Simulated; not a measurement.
# Ir3Gd, r2SCAN: a self-consistent calculation at fixed positions

Program: an electronic-structure code (development build), plane waves with its own PAW datasets. The cell is a known structure type with other elements put in, at an estimated volume. It was generated, and needn't be a real material.

## Input

Lengths are in Å, energies in eV and positions fractional. Keys for the starting density, mixing and convergence are left out.

```yaml
crystal:
  lattice:
    - [3.847442, 0.0, 0.0]
    - [0.0, 3.847442, 0.0]
    - [0.0, 0.0, 3.847442]
  atoms:
    - { symbol: Ir, position: [0.0, 0.5, 0.5] }
    - { symbol: Ir, position: [0.5, 0.0, 0.5] }
    - { symbol: Ir, position: [0.5, 0.5, 0.0] }
    - { symbol: Gd, position: [0.0, 0.0, 0.0] }
kpoints:
  mp_grid: { grid: [5, 5, 5], shift: [0.5, 0.5, 0.5] }
magnetization:
  spin_polarized: false
scf:
  occupations: { method: fermi_dirac, width: 0.0104 }
  lower_state_search: "off"
hamiltonian:
  pseudopotentials: { kind: paw }
  xc: r2scan
basis:
  ecutwfc: 500
```

## Result

- Free energy: -45183.7794 eV per cell, -11295.9449 eV per atom (its zero depends on the PAW datasets)
- Energy extrapolated to zero smearing: -45183.7758 eV per cell
- Valence electrons: 69
- k-points at the start of the run: 10
- Spin: not polarised

Electrons near each atom are the smooth valence density's integral over a sphere (radii in Å: Ir 1.40, Gd 1.40). The spheres may overlap, only waves up to 11 Å⁻¹ are summed, and the values aren't ionic charges.

| Atom | Electrons |
|---|---|
| Ir 1 | 16.40 |
| Ir 2 | 16.40 |
| Ir 3 | 16.40 |
| Gd 4 | 16.65 |

Long-wave Fourier components of the smooth valence density, as its integral over the cell times exp(-iG·r), in electrons:

| h k l | d, Å | Re | Im |
|---|---|---|---|
| 0 0 1 | 3.847 | 0.56 | 0.00 |
| 0 1 0 | 3.847 | 0.56 | 0.00 |
| 1 0 0 | 3.847 | 0.56 | 0.00 |
| 0 1 1 | 2.721 | 0.56 | 0.00 |
| 0 1 -1 | 2.721 | 0.56 | 0.00 |
| 1 0 1 | 2.721 | 0.56 | 0.00 |
| 1 0 -1 | 2.721 | 0.56 | 0.00 |
| 1 1 0 | 2.721 | 0.56 | 0.00 |
| 1 -1 0 | 2.721 | 0.56 | 0.00 |
| 1 1 1 | 2.221 | 27.9 | 0.00 |
| 1 1 -1 | 2.221 | 27.9 | 0.00 |
| 1 -1 1 | 2.221 | 27.9 | 0.00 |
| 1 -1 -1 | 2.221 | 27.9 | 0.00 |
| 0 0 2 | 1.924 | 21.8 | 0.00 |

A later search on this cell and these settings reached a state 172 meV per atom lower, so the state above isn't the ground state.
